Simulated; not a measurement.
# Pu2Sb2, r2SCAN +U: a self-consistent calculation at fixed positions

Program: an electronic-structure code (development build), plane waves with its own PAW datasets. The cell matches entry 2300549 of the Crystallography Open Database, at 1.042 times its volume per atom.

## Input

Lengths are in Å, energies in eV and positions fractional. Keys for the starting density, mixing and convergence are left out.

```yaml
crystal:
  lattice:
    - [3.16126781, 3.16126781, 6.32253562]
    - [6.32253562, 3.16126781, 3.16126781]
    - [3.16126781, 6.32253562, 3.16126781]
  atoms:
    - { symbol: Pu, position: [0.0, 0.0, 0.0], spin: 5.0 }
    - { symbol: Pu, position: [0.5, 0.5, 0.5], spin: -5.0 }
    - { symbol: Sb, position: [0.25, 0.25, 0.25] }
    - { symbol: Sb, position: [0.75, 0.75, 0.75] }
kpoints:
  mp_grid: { grid: [5, 5, 5], shift: [0.0, 0.0, 0.0] }
magnetization:
  spin_polarized: true
scf:
  occupations: { method: tetrahedron }
hamiltonian:
  pseudopotentials: { kind: paw }
  xc: r2scan
  hubbard:
    projectors: all-electron-ortho-atomic
    sites: [{ species: Pu, l: f, u_eff: 5.01 }]
basis:
  ecutwfc: 500
```

## Result

- Free energy: -43158.3233 eV per cell, -10789.5808 eV per atom (its zero depends on the PAW datasets)
- Valence electrons: 62
- k-points at the start of the run: 63 (the crystal's symmetry wasn't imposed)
- Spin: collinear
- Total spin moment of the cell: about 0.0 μB

Electrons near each atom are the smooth valence density's integral over a sphere (radii in Å: Pu 1.40, Sb 1.40). The spheres may overlap, only waves up to 11 Å⁻¹ are summed, and the values aren't ionic charges. The spin moments are the program's own, from other spheres that don't overlap.

| Atom | Electrons | Spin moment, μB |
|---|---|---|
| Pu 1 | 13.12 | 4.96 |
| Pu 2 | 13.12 | -4.96 |
| Sb 3 | 13.37 | 0.00 |
| Sb 4 | 13.37 | 0.00 |

Long-wave Fourier components of the smooth valence density, as the integral over the cell of the density times exp(-iG·r), in electrons:

| h k l | d, Å | Re | Im |
|---|---|---|---|
| 1 0 1 | 3.650 | -2.40 | 0.00 |
| 0 1 1 | 3.650 | -2.39 | 0.00 |
| 2 2 2 | 3.650 | -2.41 | 0.00 |
| 1 1 0 | 3.650 | -2.40 | 0.00 |
| 1 1 2 | 3.161 | 34.4 | 0.00 |
| 1 2 1 | 3.161 | 34.4 | 0.00 |
| 2 1 1 | 3.161 | 34.4 | 0.00 |
| 2 2 3 | 2.433 | -0.07 | 0.00 |
| 2 3 2 | 2.433 | 0.07 | 0.00 |
| 0 1 -1 | 2.235 | 22.5 | 0.00 |
| 1 -1 0 | 2.235 | 22.4 | 0.00 |
| 2 3 3 | 2.235 | 22.4 | 0.00 |
| 3 2 3 | 2.235 | 22.4 | 0.00 |
| 1 0 -1 | 2.235 | 22.4 | 0.00 |

A later search on this cell and these settings reached a lower state, so the state above isn't the ground state. An open f shell has many self-consistent states, and a run often ends in a higher one.
